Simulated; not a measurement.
# LaDy, PBE: a self-consistent calculation at fixed positions

Program: an electronic-structure code (development build), plane waves with its own PAW datasets. The cell is a known structure type with other elements put in, at an estimated volume. It was generated, and needn't be a real material.

## Input

Lengths are in Å, energies in eV and positions fractional. Keys for the starting density, mixing and convergence are left out.

```yaml
crystal:
  lattice:
    - [4.004681, 0.0, 0.0]
    - [0.0, 4.004681, 0.0]
    - [0.0, 0.0, 4.004681]
  atoms:
    - { symbol: La, position: [0.0, 0.0, 0.0] }
    - { symbol: Dy, position: [0.5, 0.5, 0.5] }
kpoints:
  mp_grid: { grid: [5, 5, 5], shift: [0.0, 0.0, 0.0] }
magnetization:
  spin_polarized: false
scf:
  occupations: { method: fermi_dirac }
  lower_state_search: "off"
hamiltonian:
  pseudopotentials: { kind: paw }
  xc: pbe
basis:
  ecutwfc: 420
```

## Result

- Free energy: -16851.8564 eV per cell, -8425.9282 eV per atom (its zero depends on the PAW datasets)
- Energy extrapolated to zero smearing: -16851.4402 eV per cell
- Valence electrons: 31
- k-points at the start of the run: 10
- Spin: not polarised

Electrons near each atom are the smooth valence density's integral over a sphere (radii in Å: La 1.40, Dy 1.40). The spheres may overlap, only waves up to 11 Å⁻¹ are summed, and the values aren't ionic charges.

| Atom | Electrons |
|---|---|
| La 1 | 8.30 |
| Dy 2 | 17.94 |

Long-wave Fourier components of the smooth valence density, as its integral over the cell times exp(-iG·r), in electrons:

| h k l | d, Å | Re | Im |
|---|---|---|---|
| 0 0 1 | 4.005 | -9.05 | 0.00 |
| 0 1 0 | 4.005 | -9.05 | 0.00 |
| 1 0 0 | 4.005 | -9.05 | 0.00 |
| 0 1 1 | 2.832 | 15.7 | 0.00 |
| 0 1 -1 | 2.832 | 15.7 | 0.00 |
| 1 0 1 | 2.832 | 15.7 | 0.00 |
| 1 0 -1 | 2.832 | 15.7 | 0.00 |
| 1 1 0 | 2.832 | 15.7 | 0.00 |
| 1 -1 0 | 2.832 | 15.7 | 0.00 |
| 1 1 1 | 2.312 | -7.94 | 0.00 |
| 1 1 -1 | 2.312 | -7.94 | 0.00 |
| 1 -1 1 | 2.312 | -7.94 | 0.00 |
| 1 -1 -1 | 2.312 | -7.94 | 0.00 |
| 0 0 2 | 2.002 | 10.3 | 0.00 |

This state isn't known to be the ground state.
